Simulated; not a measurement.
# NiSi3P4B, PBE: a self-consistent calculation at fixed positions

Program: an electronic-structure code (development build), plane waves with its own PAW datasets. The cell is a crystal's, with a point defect. It was generated, and needn't be a real material.

## Input

Lengths are in Å, energies in eV and positions fractional. Keys for the starting density, mixing and convergence are left out.

```yaml
crystal:
  lattice:
    - [0.003394, 5.288328, 0.003899]
    - [5.27348, 0.003394, -0.023531]
    - [2.662038, 2.641951, -5.381431]
  atoms:
    - { symbol: Ni, position: [0.021678, 0.994348, 0.986249] }
    - { symbol: Si, position: [0.456929, 0.479764, 0.041519] }
    - { symbol: P, position: [0.640696, 0.088725, 0.245349] }
    - { symbol: P, position: [0.853786, 0.890342, 0.759959] }
    - { symbol: P, position: [0.115269, 0.649007, 0.248269] }
    - { symbol: P, position: [0.299509, 0.330829, 0.820491] }
    - { symbol: Si, position: [0.250968, 0.75489, 0.490138] }
    - { symbol: Si, position: [0.759206, 0.259048, 0.490024] }
    - { symbol: B, position: [0.26701, 0.343376, 0.430571] }
kpoints:
  mp_grid: { grid: [4, 4, 4], shift: [0.0, 0.5, 0.0] }
magnetization:
  spin_polarized: false
scf:
  occupations: { method: methfessel_paxton, width: 0.0444 }
  lower_state_search: "off"
hamiltonian:
  pseudopotentials: { kind: paw }
  xc: pbe
basis:
  ecutwfc: 420
```

## Result

- Free energy: -10922.0758 eV per cell, -1213.5640 eV per atom (its zero depends on the PAW datasets)
- Energy extrapolated to zero smearing: -10922.0762 eV per cell
- Valence electrons: 53
- k-points at the start of the run: 32
- Spin: not polarised

Electrons near each atom are the smooth valence density's integral over a sphere (radii in Å: Ni 1.38, Si 1.40, P 1.39, B 1.15). The spheres may overlap, only waves up to 11 Å⁻¹ are summed, and the values aren't ionic charges.

| Atom | Electrons |
|---|---|
| Ni 1 | 18.47 |
| Si 2 | 3.69 |
| P 3 | 4.71 |
| P 4 | 4.67 |
| P 5 | 5.24 |
| P 6 | 5.11 |
| Si 7 | 3.57 |
| Si 8 | 3.44 |
| B 9 | 2.74 |

Long-wave Fourier components of the smooth valence density, as its integral over the cell times exp(-iG·r), in electrons:

| h k l | d, Å | Re | Im |
|---|---|---|---|
| 0 0 1 | 5.372 | 13.4 | -0.88 |
| 0 1 1 | 4.750 | 14.9 | 3.53 |
| 1 0 0 | 4.747 | 14.8 | -5.14 |
| 1 0 1 | 4.742 | 13.0 | 0.82 |
| 0 1 0 | 4.717 | 14.1 | -1.42 |
| 1 1 1 | 3.736 | 15.0 | -0.92 |
| 1 -1 0 | 3.732 | 14.8 | -0.17 |
| 1 -1 -1 | 3.075 | 16.5 | -10.0 |
| 1 1 2 | 3.075 | 15.5 | -6.69 |
| 1 1 0 | 3.060 | 14.5 | 6.59 |
| 1 -1 1 | 3.054 | 16.3 | 4.87 |
| 0 1 2 | 2.975 | 12.5 | 0.72 |
| 1 0 -1 | 2.967 | 12.6 | -3.36 |
| 1 0 2 | 2.963 | 13.8 | -0.96 |

This state isn't known to be the ground state.
